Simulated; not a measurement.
# PaNa3F8, a composed functional: a self-consistent calculation at fixed positions

Program: an electronic-structure code (development build), plane waves with its own PAW datasets. The cell is a known structure type with other elements put in, at an estimated volume, with no exact symmetry. It was generated, and needn't be a real material.

## Input

Lengths are in Å, energies in eV and positions fractional. Keys for the starting density, mixing and convergence are left out.

```yaml
crystal:
  lattice:
    - [0.0377373, 5.68057924, 0.05073395]
    - [5.43396321, 0.0377373, -0.07237719]
    - [2.80799685, 2.80858698, -5.43222854]
  atoms:
    - { symbol: Pa, position: [0.961352, 0.985899, 0.016593] }
    - { symbol: Na, position: [0.26017, 0.750761, 0.501315] }
    - { symbol: Na, position: [0.785142, 0.284842, 0.485423] }
    - { symbol: Na, position: [0.542903, 0.527841, 0.986053] }
    - { symbol: F, position: [0.310028, 0.323411, 0.780826] }
    - { symbol: F, position: [0.316939, 0.865281, 0.777717] }
    - { symbol: F, position: [0.915768, 0.927724, 0.704358] }
    - { symbol: F, position: [0.845806, 0.3832, 0.787322] }
    - { symbol: F, position: [0.678702, 0.088462, 0.253829] }
    - { symbol: F, position: [0.648979, 0.655309, 0.226079] }
    - { symbol: F, position: [0.150262, 0.583055, 0.235012] }
    - { symbol: F, position: [0.088485, 0.084744, 0.287954] }
kpoints:
  mp_grid: { grid: [4, 4, 4], shift: [0.5, 0.0, 0.5] }
magnetization:
  spin_polarized: false
scf:
  occupations: { method: fermi_dirac }
  lower_state_search: "off"
hamiltonian:
  pseudopotentials: { kind: paw }
  xc: { exchange: pbe, correlation: none }
basis:
  ecutwfc: 420
```

## Result

- Free energy: -24335.0150 eV per cell, -2027.9179 eV per atom (its zero depends on the PAW datasets)
- Energy extrapolated to zero smearing: -24335.0150 eV per cell
- Valence electrons: 96
- k-points at the start of the run: 32
- Spin: not polarised

Electrons near each atom are the smooth valence density's integral over a sphere (radii in Å: Pa 1.40, Na 1.40, F 0.96). The spheres may overlap, only waves up to 11 Å⁻¹ are summed, and the values aren't ionic charges.

| Atom | Electrons |
|---|---|
| Pa 1 | 9.76 |
| Na 2 | 8.35 |
| Na 3 | 8.43 |
| Na 4 | 8.42 |
| F 5 | 6.70 |
| F 6 | 6.69 |
| F 7 | 6.70 |
| F 8 | 6.71 |
| F 9 | 6.77 |
| F 10 | 6.77 |
| F 11 | 6.68 |
| F 12 | 6.68 |

Long-wave Fourier components of the smooth valence density, as its integral over the cell times exp(-iG·r), in electrons:

| h k l | d, Å | Re | Im |
|---|---|---|---|
| 0 0 1 | 5.419 | 2.79 | -1.17 |
| 1 0 0 | 5.069 | 8.98 | 2.74 |
| 1 0 1 | 4.993 | 2.67 | 3.01 |
| 0 1 1 | 4.909 | 0.49 | 0.97 |
| 0 1 0 | 4.805 | 3.07 | 1.67 |
| 1 1 1 | 3.953 | 0.31 | 1.68 |
| 1 -1 0 | 3.898 | 1.08 | 4.41 |
| 1 -1 -1 | 3.214 | 14.2 | -0.38 |
| 1 1 2 | 3.204 | 29.4 | -3.16 |
| 1 1 0 | 3.184 | 27.2 | -5.55 |
| 1 -1 1 | 3.118 | 29.1 | -0.97 |
| 1 0 -1 | 3.074 | -11.1 | 2.38 |
| 0 1 2 | 3.046 | 1.69 | -0.35 |
| 1 0 2 | 3.023 | -2.30 | 1.43 |

This state isn't known to be the ground state.
